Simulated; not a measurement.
# Mn2Sn2Ir2, a composed functional: a self-consistent calculation at fixed positions

Program: an electronic-structure code (development build), plane waves with its own PAW datasets. The cell is a slab in vacuum. It was generated, and needn't be a real material.

## Input

Lengths are in Å, energies in eV and positions fractional. Keys for the starting density, mixing and convergence are left out.

```yaml
crystal:
  lattice:
    - [9.545453, 0.0, 0.0]
    - [-0.862226, 4.167803, 0.0]
    - [0.0, 0.0, 15.75019]
  atoms:
    - { symbol: Mn, position: [0.744967, 0.182695, 0.080054] }
    - { symbol: Mn, position: [0.406651, 0.475022, 0.123847] }
    - { symbol: Sn, position: [0.913997, 0.817406, 0.071852] }
    - { symbol: Sn, position: [0.553174, 0.123818, 0.169815] }
    - { symbol: Ir, position: [0.479821, 0.060363, 0.021559] }
    - { symbol: Ir, position: [0.062591, 0.287944, 0.107619] }
kpoints:
  mp_grid: { grid: [2, 4, 1], shift: [0.5, 0.5, 0.0] }
magnetization:
  spin_polarized: false
scf:
  occupations: { method: methfessel_paxton, width: 0.0143 }
  lower_state_search: "off"
hamiltonian:
  pseudopotentials: { kind: paw }
  xc: { exchange: pbe, correlation: lyp }
basis:
  ecutwfc: 420
```

## Result

- Free energy: -43670.4260 eV per cell, -7278.4043 eV per atom (its zero depends on the PAW datasets)
- Energy extrapolated to zero smearing: -43670.4259 eV per cell
- Valence electrons: 92
- k-points at the start of the run: 4
- Spin: not polarised

Electrons near each atom are the smooth valence density's integral over a sphere (radii in Å: Mn 1.40, Sn 1.40, Ir 1.40). The spheres may overlap, only waves up to 11 Å⁻¹ are summed, and the values aren't ionic charges.

| Atom | Electrons |
|---|---|
| Mn 1 | 14.49 |
| Mn 2 | 14.21 |
| Sn 3 | 12.55 |
| Sn 4 | 12.66 |
| Ir 5 | 15.73 |
| Ir 6 | 15.80 |

Long-wave Fourier components of the smooth valence density, as the integral over the cell of the density times exp(-iG·r), in electrons:

| h k l | d, Å | Re | Im |
|---|---|---|---|
| 0 0 1 | 15.750 | 71.8 | -48.0 |
| 1 0 0 | 9.348 | -14.5 | 9.23 |
| 1 0 1 | 8.038 | -5.00 | 15.3 |
| 1 0 -1 | 8.038 | -12.7 | 0.85 |
| 0 0 2 | 7.875 | 27.2 | -66.1 |
| 1 0 2 | 6.023 | 6.88 | 9.53 |
| 1 0 -2 | 6.023 | -5.32 | 2.01 |
| 0 0 3 | 5.250 | -10.4 | -51.3 |
| 2 0 0 | 4.674 | 28.5 | 7.33 |
| 1 0 3 | 4.577 | 9.28 | -3.44 |
| 1 0 -3 | 4.577 | -5.71 | 11.1 |
| 2 0 1 | 4.481 | 21.6 | -6.03 |
| 2 0 -1 | 4.481 | 20.4 | 23.1 |
| 0 1 0 | 4.168 | 13.3 | -28.2 |

This state isn't known to be the ground state. Spin polarisation was switched off, and a magnetic state may lie much lower.
